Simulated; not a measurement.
# Eu2F4V, PBEsol +U: a self-consistent calculation at fixed positions

Program: an electronic-structure code (development build), plane waves with its own PAW datasets. The cell is a known structure type with other elements put in, then strained and with its atoms displaced. It was generated, and needn't be a real material.

## Input

Lengths are in Å, energies in eV and positions fractional. Keys for the starting density, mixing and convergence are left out.

```yaml
crystal:
  lattice:
    - [-0.048304, 4.028888, -0.092923]
    - [4.096236, -0.048304, -0.028919]
    - [2.070122, 2.138599, -6.606172]
  atoms:
    - { symbol: Eu, position: [0.338689, 0.349572, 0.28734], spin: 7.0 }
    - { symbol: Eu, position: [0.637919, 0.625662, 0.717592], spin: 7.0 }
    - { symbol: F, position: [0.438856, 0.000683, 0.001649] }
    - { symbol: F, position: [0.983368, 0.466884, 0.002928] }
    - { symbol: V, position: [0.940053, 0.952116, 0.053271], spin: 2.0 }
    - { symbol: F, position: [0.190829, 0.208685, 0.6385] }
    - { symbol: F, position: [0.828239, 0.821874, 0.358106] }
kpoints:
  mp_grid: { grid: [5, 5, 3], shift: [0.5, 0.0, 0.0] }
magnetization:
  spin_polarized: true
scf:
  occupations: { method: fermi_dirac }
hamiltonian:
  pseudopotentials: { kind: paw }
  xc: pbesol
  hubbard:
    projectors: all-electron-ortho-atomic
    sites: [{ species: Eu, l: f, u_eff: 4.0 }, { species: V, l: d, u_eff: 2.4 }]
    double_counting: amf
total_charge: -1
basis:
  ecutwfc: 420
```

## Result

- Free energy: -23410.6680 eV per cell, -3344.3811 eV per atom (its zero depends on the PAW datasets)
- Energy extrapolated to zero smearing: -23410.6192 eV per cell
- Valence electrons: 76
- k-points at the start of the run: 38
- Spin: collinear
- Total spin moment of the cell: about 2.2 μB

Electrons near each atom are the smooth valence density's integral over a sphere (radii in Å: Eu 1.40, F 0.96, V 1.40). The spheres may overlap, only waves up to 11 Å⁻¹ are summed, and the values aren't ionic charges. The spin moments are the program's own, from other spheres that don't overlap.

| Atom | Electrons | Spin moment, μB |
|---|---|---|
| Eu 1 | 15.02 | 0.96 |
| Eu 2 | 14.94 | 0.96 |
| F 3 | 6.77 | 0.00 |
| F 4 | 6.75 | 0.00 |
| V 5 | 12.78 | -0.01 |
| F 6 | 6.68 | 0.01 |
| F 7 | 6.73 | 0.01 |

Long-wave Fourier components of the smooth valence density, as its integral over the cell times exp(-iG·r), in electrons:

| h k l | d, Å | Re | Im |
|---|---|---|---|
| 0 0 1 | 6.540 | 9.32 | -4.06 |
| 0 1 1 | 3.925 | 1.75 | -2.90 |
| 1 0 1 | 3.897 | -0.06 | -2.34 |
| 0 1 0 | 3.891 | -1.49 | 0.06 |
| 1 0 0 | 3.798 | 0.76 | 0.68 |
| 0 0 2 | 3.270 | -2.92 | -5.43 |
| 1 0 2 | 3.027 | 15.3 | -2.89 |
| 0 1 2 | 3.007 | 15.2 | -2.50 |
| 0 1 -1 | 2.963 | 13.8 | 6.54 |
| 1 -1 0 | 2.906 | 27.6 | -0.54 |
| 1 0 -1 | 2.892 | 13.6 | 6.30 |
| 1 1 1 | 2.836 | 26.4 | 0.32 |
| 1 -1 1 | 2.678 | -11.7 | -3.54 |
| 1 1 2 | 2.644 | -10.9 | -2.73 |

This state isn't known to be the ground state.
